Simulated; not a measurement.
# Sr4Fe2F2O6, a composed functional: a self-consistent calculation at fixed positions

Program: an electronic-structure code (development build), plane waves with its own PAW datasets. The cell is a slab in vacuum. It was generated, and needn't be a real material.

## Input

Lengths are in Å, energies in eV and positions fractional. Keys for the starting density, mixing and convergence are left out.

```yaml
crystal:
  lattice:
    - [3.965659, 0.0, 0.0]
    - [0.000862, 3.900091, 0.0]
    - [0.0, 0.0, 22.005434]
  atoms:
    - { symbol: Sr, position: [0.191651, 0.231779, 0.076906] }
    - { symbol: Sr, position: [0.728482, 0.771367, 0.525367] }
    - { symbol: Sr, position: [0.248466, 0.287925, 0.242864] }
    - { symbol: Sr, position: [0.811669, 0.76025, 0.373529] }
    - { symbol: Fe, position: [0.788273, 0.746827, 0.165213] }
    - { symbol: Fe, position: [0.231441, 0.269449, 0.438633] }
    - { symbol: F, position: [0.773421, 0.688227, 0.037251] }
    - { symbol: F, position: [0.274913, 0.282935, 0.564277] }
    - { symbol: O, position: [0.259327, 0.853733, 0.147073] }
    - { symbol: O, position: [0.769728, 0.31896, 0.142829] }
    - { symbol: O, position: [0.695084, 0.257176, 0.468355] }
    - { symbol: O, position: [0.24374, 0.754222, 0.468194] }
    - { symbol: O, position: [0.754036, 0.717406, 0.240141] }
    - { symbol: O, position: [0.295412, 0.214604, 0.354902] }
kpoints:
  mp_grid: { grid: [5, 5, 1], shift: [0.0, 0.5, 0.0] }
magnetization:
  spin_polarized: false
scf:
  occupations: { method: methfessel_paxton, width: 0.1958 }
  lower_state_search: "off"
hamiltonian:
  pseudopotentials: { kind: paw }
  xc: { exchange: r2scan, correlation: pbe }
basis:
  ecutwfc: 500
```

## Result

- Free energy: -28230.7554 eV per cell, -2016.4825 eV per atom (its zero depends on the PAW datasets)
- Energy extrapolated to zero smearing: -28230.7500 eV per cell
- Valence electrons: 122
- k-points at the start of the run: 13
- Spin: not polarised

Electrons near each atom are the smooth valence density's integral over a sphere (radii in Å: Sr 1.40, Fe 1.40, F 0.96, O 0.95). The spheres may overlap, only waves up to 11 Å⁻¹ are summed, and the values aren't ionic charges.

| Atom | Electrons |
|---|---|
| Sr 1 | 8.22 |
| Sr 2 | 8.20 |
| Sr 3 | 8.03 |
| Sr 4 | 8.02 |
| Fe 5 | 17.05 |
| Fe 6 | 16.04 |
| F 7 | 6.70 |
| F 8 | 6.70 |
| O 9 | 5.71 |
| O 10 | 5.77 |
| O 11 | 5.70 |
| O 12 | 5.70 |
| O 13 | 5.79 |
| O 14 | 5.68 |

Long-wave Fourier components of the smooth valence density, as its integral over the cell times exp(-iG·r), in electrons:

| h k l | d, Å | Re | Im |
|---|---|---|---|
| 0 0 1 | 22.005 | -21.4 | -60.7 |
| 0 0 2 | 11.003 | 19.9 | -14.9 |
| 0 0 3 | 7.335 | -35.7 | -21.8 |
| 0 0 4 | 5.501 | -1.67 | 15.8 |
| 0 0 5 | 4.401 | 7.31 | -0.22 |
| 1 0 0 | 3.966 | 5.66 | -0.60 |
| 1 0 1 | 3.903 | 10.9 | 12.9 |
| 1 0 -1 | 3.903 | 0.58 | 24.0 |
| 0 1 0 | 3.900 | -4.10 | -0.70 |
| 0 1 1 | 3.840 | 4.83 | 17.9 |
| 0 1 -1 | 3.840 | -5.85 | 15.6 |
| 1 0 2 | 3.731 | 13.4 | -12.1 |
| 1 0 -2 | 3.731 | -15.7 | -6.28 |
| 0 1 2 | 3.676 | 12.1 | -8.87 |

This state isn't known to be the ground state.
